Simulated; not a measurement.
# B2Sn5Rh6, r2SCAN: a self-consistent calculation at fixed positions

Program: an electronic-structure code (development build), plane waves with its own PAW datasets. The cell is disordered. It was generated, and needn't be a real material.

## Input

Lengths are in Å, energies in eV and positions fractional. Keys for the starting density, mixing and convergence are left out.

```yaml
crystal:
  lattice:
    - [5.799462, -0.243011, -0.133722]
    - [0.668633, 6.498654, 0.021949]
    - [-0.042707, -1.541002, 6.052954]
  atoms:
    - { symbol: B, position: [0.851355, 0.174449, 0.320775] }
    - { symbol: Sn, position: [0.483108, 0.41659, 0.695558] }
    - { symbol: Sn, position: [0.666555, 0.655557, 0.411518] }
    - { symbol: Sn, position: [0.430434, 0.732573, 0.065237] }
    - { symbol: B, position: [0.444833, 0.125144, 0.39053] }
    - { symbol: Sn, position: [0.945264, 0.43693, 0.632165] }
    - { symbol: Sn, position: [0.292911, 0.787855, 0.671205] }
    - { symbol: Rh, position: [0.208903, 0.439194, 0.278781] }
    - { symbol: Rh, position: [0.743762, 0.057732, 0.634473] }
    - { symbol: Rh, position: [0.602035, 0.264503, 0.052596] }
    - { symbol: Rh, position: [0.177684, 0.193219, 0.861272] }
    - { symbol: Rh, position: [0.892872, 0.821067, 0.912652] }
    - { symbol: Rh, position: [0.052023, 0.850308, 0.32403] }
kpoints:
  mp_grid: { grid: [3, 3, 3], shift: [0.5, 0.0, 0.0] }
magnetization:
  spin_polarized: false
scf:
  occupations: { method: gaussian, width: 0.0465 }
  lower_state_search: "off"
hamiltonian:
  pseudopotentials: { kind: paw }
  xc: r2scan
basis:
  ecutwfc: 500
```

## Result

- Free energy: -68989.0127 eV per cell, -5306.8471 eV per atom (its zero depends on the PAW datasets)
- Energy extrapolated to zero smearing: -68989.0060 eV per cell
- Valence electrons: 178
- k-points at the start of the run: 14
- Spin: not polarised

Electrons near each atom are the smooth valence density's integral over a sphere (radii in Å: B 1.15, Sn 1.40, Rh 1.40). The spheres may overlap, only waves up to 11 Å⁻¹ are summed, and the values aren't ionic charges.

| Atom | Electrons |
|---|---|
| B 1 | 2.42 |
| Sn 2 | 12.65 |
| Sn 3 | 12.48 |
| Sn 4 | 12.40 |
| B 5 | 2.28 |
| Sn 6 | 12.56 |
| Sn 7 | 12.55 |
| Rh 8 | 16.14 |
| Rh 9 | 16.34 |
| Rh 10 | 16.13 |
| Rh 11 | 16.16 |
| Rh 12 | 16.12 |
| Rh 13 | 16.28 |

Long-wave Fourier components of the smooth valence density, as its integral over the cell times exp(-iG·r), in electrons:

| h k l | d, Å | Re | Im |
|---|---|---|---|
| 0 1 0 | 6.327 | -4.34 | 4.62 |
| 0 0 1 | 6.059 | -2.47 | 13.2 |
| 1 0 0 | 5.795 | 2.53 | -1.81 |
| 0 1 -1 | 5.026 | -4.76 | -18.3 |
| 1 1 0 | 4.402 | 14.9 | 21.1 |
| 1 0 -1 | 4.197 | -0.57 | -6.64 |
| 1 0 1 | 4.179 | -16.2 | -6.59 |
| 1 -1 0 | 4.156 | 12.7 | 2.49 |
| 0 1 1 | 3.927 | 19.4 | 2.33 |
| 1 1 -1 | 3.893 | -6.28 | 5.15 |
| 1 -1 1 | 3.708 | 8.74 | -9.12 |
| 1 1 1 | 3.302 | 7.20 | 3.58 |
| 1 -1 -1 | 3.202 | 11.4 | -6.81 |
| 0 2 0 | 3.163 | -23.2 | 19.4 |

This state isn't known to be the ground state.
